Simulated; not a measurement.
# O6Cr2, PBE +U: a self-consistent calculation at fixed positions

Program: an electronic-structure code (development build), plane waves with its own PAW datasets. The cell is strained, with displaced atoms. It was generated, and needn't be a real material.

## Input

Lengths are in Å, energies in eV and positions fractional. Keys for the starting density, mixing and convergence are left out.

```yaml
crystal:
  lattice:
    - [2.49867476, 4.48867275, 0.02391412]
    - [2.51469922, -4.49764098, -0.00969031]
    - [-0.01705728, -0.02255349, -5.71274407]
  atoms:
    - { symbol: O, position: [0.14493669, 0.46587285, 0.74940567] }
    - { symbol: O, position: [0.45420731, 0.13740576, 0.24992264] }
    - { symbol: Cr, position: [0.89713139, 0.09397427, 0.75656175], spin: 3.0 }
    - { symbol: Cr, position: [0.10417093, 0.89538663, 0.24915448], spin: 3.0 }
    - { symbol: O, position: [0.87888404, 0.88198442, 0.00341085] }
    - { symbol: O, position: [0.88329959, 0.88431766, 0.49563191] }
    - { symbol: O, position: [0.65676047, 0.20655384, 0.75088748] }
    - { symbol: O, position: [0.20105516, 0.65374095, 0.25202027] }
kpoints:
  mp_grid: { grid: [4, 4, 3], shift: [0.0, 0.0, 0.0] }
magnetization:
  spin_polarized: true
scf:
  occupations: { method: tetrahedron }
hamiltonian:
  pseudopotentials: { kind: paw }
  xc: pbe
  hubbard:
    projectors: all-electron-ortho-atomic
    sites:
      - { species: Cr, l: d, u_eff: 6.34 }
      - { species: O, l: p, u_eff: 3.01 }
basis:
  ecutwfc: 420
```

## Result

- Free energy: -10132.0690 eV per cell, -1266.5086 eV per atom (its zero depends on the PAW datasets)
- Valence electrons: 64
- k-points at the start of the run: 26
- Spin: collinear
- Total spin moment of the cell: about 0.0 μB

Electrons near each atom are the smooth valence density's integral over a sphere (radii in Å: O 0.95, Cr 1.40). The spheres may overlap, only waves up to 11 Å⁻¹ are summed, and the values aren't ionic charges. The spin moments are the program's own, from other spheres that don't overlap.

| Atom | Electrons | Spin moment, μB |
|---|---|---|
| O 1 | 5.54 | -0.69 |
| O 2 | 5.68 | -0.47 |
| Cr 3 | 15.85 | 1.43 |
| Cr 4 | 16.45 | 0.99 |
| O 5 | 5.78 | -0.17 |
| O 6 | 5.73 | -0.20 |
| O 7 | 5.57 | -0.67 |
| O 8 | 5.67 | -0.48 |

Long-wave Fourier components of the smooth valence density, as its integral over the cell times exp(-iG·r), in electrons:

| h k l | d, Å | Re | Im |
|---|---|---|---|
| 0 0 1 | 5.713 | 0.48 | -0.40 |
| 1 -1 0 | 4.493 | 2.72 | -0.19 |
| 0 1 0 | 4.385 | 22.3 | 1.91 |
| 1 0 0 | 4.371 | 22.1 | 0.96 |
| 1 -1 -1 | 3.545 | 25.1 | -0.07 |
| 1 -1 1 | 3.518 | -24.6 | 0.81 |
| 1 0 -1 | 3.486 | 18.2 | -2.99 |
| 0 1 -1 | 3.481 | -17.2 | 3.35 |
| 0 1 1 | 3.476 | 18.0 | -3.77 |
| 1 0 1 | 3.457 | -17.7 | 3.76 |
| 0 0 2 | 2.856 | -25.8 | 0.81 |
| 1 -2 0 | 2.575 | 6.45 | -13.7 |
| 2 -1 0 | 2.567 | 5.29 | 14.7 |
| 1 1 0 | 2.507 | 15.6 | 18.8 |

This state isn't known to be the ground state.
